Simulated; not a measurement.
# F6FeNb, PBE: a self-consistent calculation at fixed positions

Program: an electronic-structure code (development build), plane waves with its own PAW datasets. The cell is strained, with displaced atoms. It was generated, and needn't be a real material.

## Input

Lengths are in Å, energies in eV and positions fractional. Keys for the starting density, mixing and convergence are left out.

```yaml
crystal:
  lattice:
    - [5.48077, 0.07697, -0.035439]
    - [-2.673727, 4.856205, -0.022143]
    - [-2.748835, 1.553243, 4.669517]
  atoms:
    - { symbol: F, position: [0.330051, 0.249331, 0.246167] }
    - { symbol: F, position: [0.739522, 0.834977, 0.253875] }
    - { symbol: F, position: [0.175304, 0.638657, 0.284494] }
    - { symbol: F, position: [0.63221, 0.728346, 0.732608] }
    - { symbol: F, position: [0.285735, 0.183585, 0.752363] }
    - { symbol: F, position: [0.827608, 0.355074, 0.745023] }
    - { symbol: Fe, position: [0.996595, 0.995424, 0.00031], spin: 4, spin_axis: [-0.48766, 0.27556, 0.8284] }
    - { symbol: Nb, position: [0.489933, 0.507364, 0.488091], spin: -1, spin_axis: [-0.48766, 0.27556, 0.8284] }
kpoints:
  mp_grid: { grid: [4, 4, 4], shift: [0.0, 0.5, 0.5] }
magnetization:
  noncollinear: true
  spin_orbit: false
scf:
  occupations: { method: fermi_dirac, width: 0.0204 }
hamiltonian:
  pseudopotentials: { kind: paw }
  xc: pbe
basis:
  ecutwfc: 420
```

## Result

- Free energy: -13886.6957 eV per cell, -1735.8370 eV per atom (its zero depends on the PAW datasets)
- Energy extrapolated to zero smearing: -13886.6929 eV per cell
- Valence electrons: 71
- k-points at the start of the run: 32
- Spin: spinor wavefunctions
- Total spin moment of the cell: about (-1.5, 0.8, 2.5) μB

Electrons near each atom are the smooth valence density's integral over a sphere (radii in Å: F 0.96, Fe 1.40, Nb 1.40). The spheres may overlap, only waves up to 11 Å⁻¹ are summed, and the values aren't ionic charges. The spin moments are the program's own, under a smooth weight round each atom that overlaps its neighbours', so an atom can show some of a neighbour's spin and they needn't add up to the total.

| Atom | Electrons | Spin moment (x, y, z), μB |
|---|---|---|
| F 1 | 6.72 | -0.05, 0.03, 0.08 |
| F 2 | 6.72 | -0.03, 0.02, 0.06 |
| F 3 | 6.80 | -0.02, 0.01, 0.03 |
| F 4 | 6.75 | -0.01, 0.00, 0.01 |
| F 5 | 6.73 | -0.01, 0.01, 0.02 |
| F 6 | 6.73 | -0.03, 0.02, 0.06 |
| Fe 7 | 15.10 | -1.60, 0.91, 2.73 |
| Nb 8 | 12.11 | 0.23, -0.13, -0.39 |

Long-wave Fourier components of the smooth valence density, as its integral over the cell times exp(-iG·r), in electrons:

| h k l | d, Å | Re | Im |
|---|---|---|---|
| 0 0 1 | 4.664 | 2.02 | -0.55 |
| 0 1 0 | 4.642 | 1.20 | 0.18 |
| 1 0 0 | 4.545 | 0.88 | -1.05 |
| 1 -1 -1 | 4.481 | 2.04 | -0.48 |
| 1 0 -1 | 4.016 | 29.4 | 2.29 |
| 0 1 1 | 3.979 | 30.2 | -2.75 |
| 1 -1 0 | 3.910 | 29.3 | 1.44 |
| 0 1 -1 | 2.868 | 11.1 | -0.84 |
| 1 1 0 | 2.837 | 3.53 | 0.54 |
| 1 -1 -2 | 2.816 | 9.57 | 2.02 |
| 1 0 1 | 2.809 | 9.48 | -0.47 |
| 1 -2 -1 | 2.769 | 4.65 | 0.90 |
| 2 -1 -1 | 2.739 | 4.21 | 1.30 |
| 1 1 -1 | 2.447 | -13.1 | -0.45 |

This state isn't known to be the ground state.
